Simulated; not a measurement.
# HgS4Rh, a composed functional: a self-consistent calculation at fixed positions

Program: an electronic-structure code (development build), plane waves with its own PAW datasets. The cell is a known structure type with other elements put in, at an estimated volume. It was generated, and needn't be a real material.

## Input

Lengths are in Å, energies in eV and positions fractional. Keys for the starting density, mixing and convergence are left out.

```yaml
crystal:
  lattice:
    - [0.0, 0.0, 4.27026]
    - [5.660806, -5.660806, 2.13513]
    - [5.660806, 5.660806, -2.13513]
  atoms:
    - { symbol: Hg, position: [0.0, 0.0, 0.0] }
    - { symbol: S, position: [0.424, 0.014, 0.282] }
    - { symbol: S, position: [0.562, 0.282, 0.986] }
    - { symbol: S, position: [0.156, 0.986, 0.718] }
    - { symbol: S, position: [0.858, 0.718, 0.014] }
    - { symbol: Rh, position: [0.75, 0.5, 0.5] }
kpoints:
  mp_grid: { grid: [5, 3, 3], shift: [0.0, 0.0, 0.0] }
magnetization:
  spin_polarized: false
scf:
  occupations: { method: fermi_dirac }
  lower_state_search: "off"
hamiltonian:
  pseudopotentials: { kind: paw }
  xc: { exchange: r2scan, correlation: pbe }
basis:
  ecutwfc: 500
```

## Result

- Free energy: -23849.3797 eV per cell, -3974.8966 eV per atom (its zero depends on the PAW datasets)
- Energy extrapolated to zero smearing: -23848.9787 eV per cell
- Valence electrons: 61
- k-points at the start of the run: 23
- Spin: not polarised

Electrons near each atom are the smooth valence density's integral over a sphere (radii in Å: Hg 1.40, S 1.32, Rh 1.40). The spheres may overlap, only waves up to 11 Å⁻¹ are summed, and the values aren't ionic charges.

| Atom | Electrons |
|---|---|
| Hg 1 | 18.48 |
| S 2 | 4.88 |
| S 3 | 4.88 |
| S 4 | 4.88 |
| S 5 | 4.88 |
| Rh 6 | 15.58 |

Long-wave Fourier components of the smooth valence density, as its integral over the cell times exp(-iG·r), in electrons:

| h k l | d, Å | Re | Im |
|---|---|---|---|
| 0 0 1 | 8.006 | 11.4 | 0.00 |
| 0 1 0 | 8.006 | 11.4 | 0.00 |
| 0 1 1 | 5.661 | 27.8 | 0.00 |
| 0 1 -1 | 5.661 | 27.8 | 0.00 |
| 0 0 2 | 4.003 | 28.2 | 0.00 |
| 0 2 0 | 4.003 | 28.2 | 0.00 |
| 1 0 0 | 3.995 | 12.7 | 12.3 |
| 1 0 -1 | 3.995 | 12.7 | -12.3 |
| 1 1 0 | 3.995 | 12.7 | -12.3 |
| 1 1 -1 | 3.995 | 12.7 | 12.3 |
| 0 1 2 | 3.580 | -4.02 | 0.00 |
| 0 1 -2 | 3.580 | -6.69 | 0.00 |
| 0 2 1 | 3.580 | -6.69 | 0.00 |
| 0 2 -1 | 3.580 | -4.02 | 0.00 |

This state isn't known to be the ground state.
